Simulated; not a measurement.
# Se2Si2S2, PBEsol: a self-consistent calculation at fixed positions

Program: an electronic-structure code (development build), plane waves with its own PAW datasets. The cell is a known structure type with other elements put in, at an estimated volume. It was generated, and needn't be a real material.

## Input

Lengths are in Å, energies in eV and positions fractional. Keys for the starting density, mixing and convergence are left out.

```yaml
crystal:
  lattice:
    - [3.739289, 0.0, 0.0]
    - [0.0, 3.739289, 0.0]
    - [0.0, 0.0, 8.224054]
  atoms:
    - { symbol: Se, position: [0.0, 0.0, 0.0] }
    - { symbol: Se, position: [0.5, 0.5, 0.0] }
    - { symbol: Si, position: [0.0, 0.5, 0.635] }
    - { symbol: Si, position: [0.5, 0.0, 0.365] }
    - { symbol: S, position: [0.0, 0.5, 0.284] }
    - { symbol: S, position: [0.5, 0.0, 0.716] }
kpoints:
  mp_grid: { grid: [5, 5, 3], shift: [0.0, 0.0, 0.0] }
magnetization:
  spin_polarized: false
scf:
  occupations: { method: fermi_dirac, width: 0.028 }
  lower_state_search: "off"
hamiltonian:
  pseudopotentials: { kind: paw }
  xc: pbesol
basis:
  ecutwfc: 420
```

## Result

- Free energy: -13858.6253 eV per cell, -2309.7709 eV per atom (its zero depends on the PAW datasets)
- Energy extrapolated to zero smearing: -13858.6221 eV per cell
- Valence electrons: 52
- k-points at the start of the run: 12
- Spin: not polarised

Electrons near each atom are the smooth valence density's integral over a sphere (radii in Å: Se 1.40, Si 1.40, S 1.32). The spheres may overlap, only waves up to 11 Å⁻¹ are summed, and the values aren't ionic charges.

| Atom | Electrons |
|---|---|
| Se 1 | 14.96 |
| Se 2 | 14.96 |
| Si 3 | 2.72 |
| Si 4 | 2.72 |
| S 5 | 5.13 |
| S 6 | 5.13 |

Long-wave Fourier components of the smooth valence density, as its integral over the cell times exp(-iG·r), in electrons:

| h k l | d, Å | Re | Im |
|---|---|---|---|
| 0 0 1 | 8.224 | 23.4 | 0.00 |
| 0 0 2 | 4.112 | 17.9 | 0.00 |
| 0 1 1 | 3.404 | 0.00 | 4.08 |
| 0 1 -1 | 3.404 | 0.00 | -4.08 |
| 1 0 1 | 3.404 | 0.00 | -4.08 |
| 1 0 -1 | 3.404 | 0.00 | 4.08 |
| 0 1 2 | 2.767 | 0.00 | -0.46 |
| 0 1 -2 | 2.767 | 0.00 | 0.46 |
| 1 0 2 | 2.767 | 0.00 | 0.46 |
| 1 0 -2 | 2.767 | 0.00 | -0.46 |
| 0 0 3 | 2.741 | 24.0 | 0.00 |
| 1 1 0 | 2.644 | 14.8 | 0.00 |
| 1 -1 0 | 2.644 | 14.8 | 0.00 |
| 1 1 1 | 2.517 | 20.6 | 0.00 |

This state isn't known to be the ground state.
